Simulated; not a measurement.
# CePd3B, PBE: a self-consistent calculation at fixed positions

Program: an electronic-structure code (development build), plane waves with its own PAW datasets. The cell is strained, with displaced atoms. It was generated, and needn't be a real material.

## Input

Lengths are in Å, energies in eV and positions fractional. Keys for the starting density, mixing and convergence are left out.

```yaml
crystal:
  lattice:
    - [4.206988, 0.034213, -0.045033]
    - [0.034213, 4.184169, 0.096866]
    - [-0.045033, 0.096866, 4.06777]
  atoms:
    - { symbol: Ce, position: [0.030574, 0.998442, 0.007278] }
    - { symbol: Pd, position: [0.007618, 0.497224, 0.529336] }
    - { symbol: Pd, position: [0.508801, 0.992278, 0.508669] }
    - { symbol: Pd, position: [0.482566, 0.520117, 0.984178] }
    - { symbol: B, position: [0.504558, 0.495951, 0.516573] }
kpoints:
  mp_grid: { grid: [4, 4, 5], shift: [0.0, 0.5, 0.5] }
magnetization:
  spin_polarized: false
scf:
  occupations: { method: fermi_dirac }
  lower_state_search: "off"
hamiltonian:
  pseudopotentials: { kind: paw }
  xc: pbe
basis:
  ecutwfc: 420
```

## Result

- Free energy: -27651.2774 eV per cell, -5530.2555 eV per atom (its zero depends on the PAW datasets)
- Energy extrapolated to zero smearing: -27651.1594 eV per cell
- Valence electrons: 69
- k-points at the start of the run: 40
- Spin: not polarised

Electrons near each atom are the smooth valence density's integral over a sphere (radii in Å: Ce 1.40, Pd 1.40, B 1.15). The spheres may overlap, only waves up to 11 Å⁻¹ are summed, and the values aren't ionic charges.

| Atom | Electrons |
|---|---|
| Ce 1 | 9.55 |
| Pd 2 | 17.73 |
| Pd 3 | 17.74 |
| Pd 4 | 17.84 |
| B 5 | 3.52 |

Long-wave Fourier components of the smooth valence density, as its integral over the cell times exp(-iG·r), in electrons:

| h k l | d, Å | Re | Im |
|---|---|---|---|
| 1 0 0 | 4.206 | -9.20 | -2.78 |
| 0 1 0 | 4.180 | -9.05 | 2.26 |
| 0 0 1 | 4.064 | -8.93 | 4.64 |
| 1 1 0 | 2.990 | -5.79 | -0.60 |
| 0 1 1 | 2.985 | -5.86 | -1.82 |
| 1 0 -1 | 2.956 | -5.67 | -2.25 |
| 1 -1 0 | 2.940 | -6.07 | 3.65 |
| 1 0 1 | 2.890 | -5.38 | -2.19 |
| 0 1 -1 | 2.847 | -5.64 | 4.02 |
| 1 -1 -1 | 2.439 | 30.5 | 1.44 |
| 1 1 1 | 2.429 | 30.2 | -2.36 |
| 1 1 -1 | 2.388 | 29.7 | 0.31 |
| 1 -1 1 | 2.329 | 28.0 | -1.17 |
| 2 0 0 | 2.103 | 25.8 | -0.62 |

This state isn't known to be the ground state.
